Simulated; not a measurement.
# Cu8S12Sn4, PBEsol: a self-consistent calculation at fixed positions

Program: an electronic-structure code (development build), plane waves with its own PAW datasets. The cell is strained, with displaced atoms. It was generated, and needn't be a real material.

## Input

Lengths are in Å, energies in eV and positions fractional. Keys for the starting density, mixing and convergence are left out.

```yaml
crystal:
  lattice:
    - [4.691835, -0.114693, 6.265503]
    - [3.398001, -5.631356, 0.187858]
    - [5.371426, 5.670655, -6.030531]
  atoms:
    - { symbol: Cu, position: [0.376811, 0.34266, 0.879121] }
    - { symbol: Cu, position: [0.872909, 0.878106, 0.375292] }
    - { symbol: Cu, position: [0.35532, 0.907155, 0.36349] }
    - { symbol: Cu, position: [0.881048, 0.374019, 0.877751] }
    - { symbol: Cu, position: [0.163847, 0.361144, 0.20352] }
    - { symbol: Cu, position: [0.681721, 0.866754, 0.700898] }
    - { symbol: Cu, position: [0.009962, 0.380671, 0.53209] }
    - { symbol: Cu, position: [0.529102, 0.851708, 0.034779] }
    - { symbol: S, position: [0.445577, 0.473629, 0.338635] }
    - { symbol: S, position: [0.910006, 0.992839, 0.842252] }
    - { symbol: S, position: [0.262268, 0.475855, 0.672122] }
    - { symbol: S, position: [0.783432, 0.046725, 0.173775] }
    - { symbol: S, position: [0.129408, 0.019206, 0.48937] }
    - { symbol: S, position: [0.606048, 0.515281, 0.993975] }
    - { symbol: S, position: [0.132864, 0.489199, 0.991476] }
    - { symbol: S, position: [0.606158, 0.995981, 0.511502] }
    - { symbol: S, position: [0.269343, 0.994397, 0.160858] }
    - { symbol: S, position: [0.792691, 0.475377, 0.66772] }
    - { symbol: S, position: [0.448176, 0.015067, 0.821287] }
    - { symbol: S, position: [0.945325, 0.568796, 0.359188] }
    - { symbol: Sn, position: [0.044521, 0.865021, 0.051205] }
    - { symbol: Sn, position: [0.516912, 0.384808, 0.53395] }
    - { symbol: Sn, position: [0.193721, 0.882355, 0.707227] }
    - { symbol: Sn, position: [0.706041, 0.402568, 0.20682] }
kpoints:
  mp_grid: { grid: [3, 3, 2], shift: [0.0, 0.0, 0.0] }
magnetization:
  spin_polarized: false
scf:
  occupations: { method: cold, width: 0.0103 }
  lower_state_search: "off"
hamiltonian:
  pseudopotentials: { kind: paw }
  xc: pbesol
basis:
  ecutwfc: 420
```

## Result

- Free energy: -87131.0951 eV per cell, -3630.4623 eV per atom (its zero depends on the PAW datasets)
- Energy extrapolated to zero smearing: -87131.0951 eV per cell
- Valence electrons: 280
- k-points at the start of the run: 10
- Spin: not polarised

Electrons near each atom are the smooth valence density's integral over a sphere (radii in Å: Cu 1.40, S 1.32, Sn 1.40). The spheres may overlap, only waves up to 11 Å⁻¹ are summed, and the values aren't ionic charges.

| Atom | Electrons |
|---|---|
| Cu 1 | 19.13 |
| Cu 2 | 19.07 |
| Cu 3 | 18.83 |
| Cu 4 | 18.65 |
| Cu 5 | 18.62 |
| Cu 6 | 18.98 |
| Cu 7 | 19.00 |
| Cu 8 | 18.74 |
| S 9 | 5.66 |
| S 10 | 5.43 |
| S 11 | 5.40 |
| S 12 | 5.62 |
| S 13 | 5.52 |
| S 14 | 5.63 |
| S 15 | 5.54 |
| S 16 | 5.52 |
| S 17 | 5.68 |
| S 18 | 5.47 |
| S 19 | 5.70 |
| S 20 | 5.82 |
| Sn 21 | 12.73 |
| Sn 22 | 12.71 |
| Sn 23 | 12.31 |
| Sn 24 | 12.61 |

Long-wave Fourier components of the smooth valence density, as its integral over the cell times exp(-iG·r), in electrons:

| h k l | d, Å | Re | Im |
|---|---|---|---|
| 0 0 1 | 9.558 | -0.06 | -1.89 |
| 1 0 0 | 7.310 | 4.18 | -0.65 |
| 1 0 -1 | 6.113 | -0.16 | 4.67 |
| 0 1 0 | 6.072 | 1.84 | -3.48 |
| 1 1 0 | 5.637 | -28.3 | -12.2 |
| 0 1 -1 | 5.611 | -13.9 | 0.84 |
| 1 0 1 | 5.542 | -22.4 | -11.5 |
| 1 1 -1 | 5.487 | 6.19 | 0.72 |
| 0 0 2 | 4.779 | 3.11 | 13.9 |
| 0 1 1 | 4.747 | -1.08 | -11.5 |
| 1 1 1 | 4.402 | -2.80 | -7.64 |
| 1 0 -2 | 4.200 | -2.83 | 0.83 |
| 1 1 -2 | 4.194 | 10.7 | -11.5 |
| 0 1 -2 | 4.141 | -13.2 | -3.31 |

This state isn't known to be the ground state.
